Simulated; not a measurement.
# Cl6Ag2SbI3, a composed functional: a self-consistent calculation at fixed positions

Program: an electronic-structure code (development build), plane waves with its own PAW datasets. The cell is a known structure type with other elements put in, at an estimated volume. It was generated, and needn't be a real material.

## Input

Lengths are in Å, energies in eV and positions fractional. Keys for the starting density, mixing and convergence are left out.

```yaml
crystal:
  lattice:
    - [7.092529, 0.0, 0.0]
    - [1.107109, 7.09417, 0.0]
    - [0.940834, 0.128197, 7.650394]
  atoms:
    - { symbol: Cl, position: [0.71297, 0.69571, 0.44137] }
    - { symbol: Cl, position: [0.28703, 0.30429, 0.55863] }
    - { symbol: Cl, position: [0.84648, 0.2263, 0.49574] }
    - { symbol: Cl, position: [0.15352, 0.7737, 0.50426] }
    - { symbol: Ag, position: [0.49223, 0.24783, 0.90691] }
    - { symbol: Ag, position: [0.50777, 0.75217, 0.09309] }
    - { symbol: Sb, position: [0.0, 0.5, 0.5] }
    - { symbol: I, position: [0.66146, 0.23133, 0.16842] }
    - { symbol: I, position: [0.33854, 0.76867, 0.83158] }
    - { symbol: I, position: [0.0, 0.0, 0.0] }
    - { symbol: Cl, position: [0.09859, 0.47391, 0.19884] }
    - { symbol: Cl, position: [0.90141, 0.52609, 0.80116] }
kpoints:
  mp_grid: { grid: [3, 3, 3], shift: [0.5, 0.0, 0.0] }
magnetization:
  spin_polarized: false
scf:
  occupations: { method: fermi_dirac }
  lower_state_search: "off"
hamiltonian:
  pseudopotentials: { kind: paw }
  xc: { exchange: rpbe, correlation: pbe }
basis:
  ecutwfc: 420
```

## Result

- Free energy: -50759.3477 eV per cell, -4229.9456 eV per atom (its zero depends on the PAW datasets)
- Energy extrapolated to zero smearing: -50759.3454 eV per cell
- Valence electrons: 146
- k-points at the start of the run: 14
- Spin: not polarised

Electrons near each atom are the smooth valence density's integral over a sphere (radii in Å: Cl 1.28, Ag 1.40, Sb 1.40, I 1.40). The spheres may overlap, only waves up to 11 Å⁻¹ are summed, and the values aren't ionic charges.

| Atom | Electrons |
|---|---|
| Cl 1 | 6.24 |
| Cl 2 | 6.24 |
| Cl 3 | 6.24 |
| Cl 4 | 6.24 |
| Ag 5 | 17.94 |
| Ag 6 | 17.94 |
| Sb 7 | 13.27 |
| I 8 | 15.13 |
| I 9 | 15.13 |
| I 10 | 15.01 |
| Cl 11 | 6.25 |
| Cl 12 | 6.25 |

Long-wave Fourier components of the smooth valence density, as its integral over the cell times exp(-iG·r), in electrons:

| h k l | d, Å | Re | Im |
|---|---|---|---|
| 0 0 1 | 7.650 | 26.3 | 0.00 |
| 0 1 0 | 7.093 | -8.40 | 0.00 |
| 1 0 0 | 6.959 | -8.09 | 0.00 |
| 1 0 1 | 5.480 | -14.3 | 0.00 |
| 1 1 0 | 5.391 | 12.6 | 0.00 |
| 0 1 1 | 5.245 | 21.8 | 0.00 |
| 0 1 -1 | 5.159 | 30.6 | 0.00 |
| 1 0 -1 | 4.870 | -51.7 | 0.00 |
| 1 1 1 | 4.641 | 28.6 | 0.00 |
| 1 -1 0 | 4.630 | -25.6 | 0.00 |
| 1 1 -1 | 4.205 | 28.4 | 0.00 |
| 1 -1 1 | 4.085 | 22.0 | 0.00 |
| 1 -1 -1 | 3.847 | -4.39 | 0.00 |
| 0 0 2 | 3.825 | 29.9 | 0.00 |

This state isn't known to be the ground state.
